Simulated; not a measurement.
# AgMoS2, r2SCAN0: a self-consistent calculation at fixed positions

Program: an electronic-structure code (development build), plane waves with its own PAW datasets. The cell is a known structure type with other elements put in, at an estimated volume. It was generated, and needn't be a real material.

## Input

Lengths are in Å, energies in eV and positions fractional. Keys for the starting density, mixing and convergence are left out.

```yaml
crystal:
  lattice:
    - [1.806619, 3.129156, 0.0]
    - [-1.806619, 3.129156, 0.0]
    - [-1.806619, 1.043049, 6.862587]
  atoms:
    - { symbol: Ag, position: [0.1518, 0.6964, 0.4554] }
    - { symbol: Mo, position: [0.0, 0.0, 0.0], spin: 2.0 }
    - { symbol: S, position: [0.2694, 0.4612, 0.8082] }
    - { symbol: S, position: [0.7335, 0.533, 0.2005] }
kpoints:
  mp_grid: { grid: [4, 4, 2], shift: [0, 0, 0] }
magnetization:
  spin_polarized: true
scf:
  occupations: { method: methfessel_paxton, width: 0.1235 }
hamiltonian:
  pseudopotentials: { kind: paw }
  xc: r2scan0
basis:
  ecutwfc: 500
```

## Result

The hybrid ran on the mesh above. Its free energy and density were then corrected to a 6×6×3 mesh, by adding the change that an r2SCAN run showed between the two meshes.

- Free energy: -14383.2114 eV per cell, -3595.8029 eV per atom (its zero depends on the PAW datasets)
- Valence electrons: 45
- k-points at the start of the run: 14
- Spin: collinear
- Total spin moment of the cell: about 3.1 μB

Electrons near each atom are the smooth valence density's integral over a sphere (radii in Å: Ag 1.40, Mo 1.40, S 1.32). The spheres may overlap, only waves up to 11 Å⁻¹ are summed, and the values aren't ionic charges. The spin moments are the program's own, from other spheres that don't overlap.

| Atom | Electrons | Spin moment, μB |
|---|---|---|
| Ag 1 | 18.01 | 0.03 |
| Mo 2 | 12.61 | 2.08 |
| S 3 | 5.58 | 0.02 |
| S 4 | 5.56 | 0.06 |

Long-wave Fourier components of the smooth valence density, as its integral over the cell times exp(-iG·r), in electrons:

| h k l | d, Å | Re | Im |
|---|---|---|---|
| 0 0 1 | 6.863 | -1.04 | -4.87 |
| 0 0 2 | 3.431 | 15.3 | 7.61 |
| 1 0 0 | 3.094 | 14.8 | -10.5 |
| 0 1 1 | 3.094 | 14.8 | -10.5 |
| 1 1 0 | 3.094 | 14.8 | 10.5 |
| 1 0 -1 | 2.994 | -1.67 | 11.8 |
| 0 1 0 | 2.994 | -1.67 | 11.8 |
| 1 1 1 | 2.994 | -1.67 | -11.8 |
| 1 0 1 | 2.674 | 1.47 | 7.09 |
| 0 1 2 | 2.674 | 1.47 | 7.09 |
| 1 1 -1 | 2.674 | 1.47 | -7.09 |
| 0 1 -1 | 2.491 | 4.89 | -11.0 |
| 1 0 -2 | 2.491 | 4.89 | -11.0 |
| 1 1 2 | 2.491 | 4.89 | 11.0 |

This state isn't known to be the ground state.
